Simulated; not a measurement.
# Pb4Cl4F4, r2SCAN: a self-consistent calculation at fixed positions

Program: an electronic-structure code (development build), plane waves with its own PAW datasets. The cell is a slab in vacuum. It was generated, and needn't be a real material.

## Input

Lengths are in Å, energies in eV and positions fractional. Keys for the starting density, mixing and convergence are left out.

```yaml
crystal:
  lattice:
    - [5.829726, 0.0, 0.0]
    - [-0.161547, 7.184738, 0.0]
    - [0.0, 0.0, 21.61576876]
  atoms:
    - { symbol: Pb, position: [0.11127, 0.206228, 0.46508023] }
    - { symbol: Pb, position: [0.64449, 0.241399, 0.59692581] }
    - { symbol: Pb, position: [0.647336, 0.786183, 0.46924171] }
    - { symbol: Pb, position: [0.117609, 0.791969, 0.60676856] }
    - { symbol: Cl, position: [0.158658, 0.660938, 0.47209369] }
    - { symbol: Cl, position: [0.707754, 0.682966, 0.60062507] }
    - { symbol: Cl, position: [0.626684, 0.388056, 0.46840729] }
    - { symbol: Cl, position: [0.112221, 0.330568, 0.60523136] }
    - { symbol: F, position: [0.392219, 0.991399, 0.39323145] }
    - { symbol: F, position: [0.893578, 0.015259, 0.53731937] }
    - { symbol: F, position: [0.859229, 0.995127, 0.39462491] }
    - { symbol: F, position: [0.345724, 0.991958, 0.55102099] }
kpoints:
  mp_grid: { grid: [3, 3, 1], shift: [0.5, 0.5, 0.0] }
magnetization:
  spin_polarized: false
scf:
  occupations: { method: fermi_dirac, width: 0.0397 }
  lower_state_search: "off"
hamiltonian:
  pseudopotentials: { kind: paw }
  xc: r2scan
efield:
  axis: 3
  dipole_correction: true
basis:
  ecutwfc: 500
```

## Result

- Free energy: -55263.8430 eV per cell, -4605.3202 eV per atom (its zero depends on the PAW datasets)
- Energy extrapolated to zero smearing: -55263.8423 eV per cell
- Valence electrons: 112
- k-points at the start of the run: 5
- Spin: not polarised

Electrons near each atom are the smooth valence density's integral over a sphere (radii in Å: Pb 1.40, Cl 1.28, F 0.96). The spheres may overlap, only waves up to 11 Å⁻¹ are summed, and the values aren't ionic charges.

| Atom | Electrons |
|---|---|
| Pb 1 | 11.66 |
| Pb 2 | 11.69 |
| Pb 3 | 11.71 |
| Pb 4 | 11.80 |
| Cl 5 | 6.16 |
| Cl 6 | 6.27 |
| Cl 7 | 6.16 |
| Cl 8 | 6.21 |
| F 9 | 6.60 |
| F 10 | 6.70 |
| F 11 | 6.62 |
| F 12 | 6.70 |

Long-wave Fourier components of the smooth valence density, as its integral over the cell times exp(-iG·r), in electrons:

| h k l | d, Å | Re | Im |
|---|---|---|---|
| 0 0 1 | 21.616 | -98.0 | 11.5 |
| 0 0 2 | 10.808 | 62.4 | -16.1 |
| 0 0 3 | 7.205 | -20.8 | 11.3 |
| 0 1 0 | 7.185 | 23.4 | 1.61 |
| 0 1 1 | 6.818 | -20.3 | -6.99 |
| 0 1 -1 | 6.818 | -20.1 | 4.58 |
| 0 1 2 | 5.983 | 11.6 | 7.86 |
| 0 1 -2 | 5.983 | 12.1 | -7.17 |
| 1 0 0 | 5.828 | 5.77 | 3.64 |
| 1 0 1 | 5.627 | -4.58 | 0.09 |
| 1 0 -1 | 5.627 | -4.87 | -6.81 |
| 0 0 4 | 5.404 | -10.7 | 0.17 |
| 1 0 2 | 5.130 | 2.20 | -2.30 |
| 1 0 -2 | 5.130 | 2.32 | 7.37 |

This state isn't known to be the ground state.
